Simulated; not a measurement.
# Rh4Zn4Pr4, a composed functional: a self-consistent calculation at fixed positions

Program: an electronic-structure code (development build), plane waves with its own PAW datasets. The cell is a slab in vacuum. It was generated, and needn't be a real material.

## Input

Lengths are in Å, energies in eV and positions fractional. Keys for the starting density, mixing and convergence are left out.

```yaml
crystal:
  lattice:
    - [4.085283, 0.0, 0.0]
    - [0.072064, -8.700317, 0.0]
    - [0.0, 0.0, 16.311245]
  atoms:
    - { symbol: Rh, position: [0.760158, 0.375045, 0.288019] }
    - { symbol: Rh, position: [0.253353, 0.87716, 0.289088] }
    - { symbol: Rh, position: [0.771969, 0.125763, 0.075802] }
    - { symbol: Rh, position: [0.25965, 0.633918, 0.069829] }
    - { symbol: Zn, position: [0.764008, 0.066524, 0.243304] }
    - { symbol: Zn, position: [0.243488, 0.55932, 0.341579] }
    - { symbol: Zn, position: [0.760513, 0.436878, 0.021793] }
    - { symbol: Zn, position: [0.253928, 0.940283, 0.119782] }
    - { symbol: Pr, position: [0.755337, 0.680702, 0.197865] }
    - { symbol: Pr, position: [0.266602, 0.188138, 0.383483] }
    - { symbol: Pr, position: [0.766462, 0.82958, 0.416897] }
    - { symbol: Pr, position: [0.252638, 0.321162, 0.165787] }
kpoints:
  mp_grid: { grid: [5, 2, 1], shift: [0.0, 0.5, 0.0] }
magnetization:
  spin_polarized: false
scf:
  occupations: { method: fermi_dirac }
  lower_state_search: "off"
hamiltonian:
  pseudopotentials: { kind: paw }
  xc: { exchange: { b88: 0.78, rpbe: 0.22 }, correlation: pbe }
basis:
  ecutwfc: 420
```

## Result

- Free energy: -66808.0191 eV per cell, -5567.3349 eV per atom (its zero depends on the PAW datasets)
- Energy extrapolated to zero smearing: -66807.0721 eV per cell
- Valence electrons: 168
- k-points at the start of the run: 5
- Spin: not polarised

Electrons near each atom are the smooth valence density's integral over a sphere (radii in Å: Rh 1.40, Zn 1.40, Pr 1.40). The spheres may overlap, only waves up to 11 Å⁻¹ are summed, and the values aren't ionic charges.

| Atom | Electrons |
|---|---|
| Rh 1 | 16.23 |
| Rh 2 | 16.19 |
| Rh 3 | 16.00 |
| Rh 4 | 16.03 |
| Zn 5 | 11.24 |
| Zn 6 | 11.13 |
| Zn 7 | 10.99 |
| Zn 8 | 11.13 |
| Pr 9 | 10.44 |
| Pr 10 | 10.41 |
| Pr 11 | 10.42 |
| Pr 12 | 10.45 |

Long-wave Fourier components of the smooth valence density, as the integral over the cell of the density times exp(-iG·r), in electrons:

| h k l | d, Å | Re | Im |
|---|---|---|---|
| 0 0 1 | 16.311 | 26.7 | -116 |
| 0 1 0 | 8.700 | 0.71 | -0.81 |
| 0 0 2 | 8.156 | -20.9 | -10.9 |
| 0 1 1 | 7.677 | -8.28 | -10.5 |
| 0 1 -1 | 7.677 | -7.64 | -0.86 |
| 0 1 2 | 5.950 | -8.71 | -2.68 |
| 0 1 -2 | 5.950 | -4.48 | 4.40 |
| 0 0 3 | 5.437 | 25.5 | -22.8 |
| 0 1 3 | 4.611 | -13.7 | -6.39 |
| 0 1 -3 | 4.611 | -20.1 | -1.47 |
| 0 2 0 | 4.350 | 6.02 | 1.08 |
| 0 2 1 | 4.203 | 16.4 | -18.3 |
| 0 2 -1 | 4.203 | 4.39 | -12.9 |
| 1 0 0 | 4.085 | 3.37 | -0.25 |

This state isn't known to be the ground state. Spin polarisation was switched off, and a magnetic state may lie much lower.
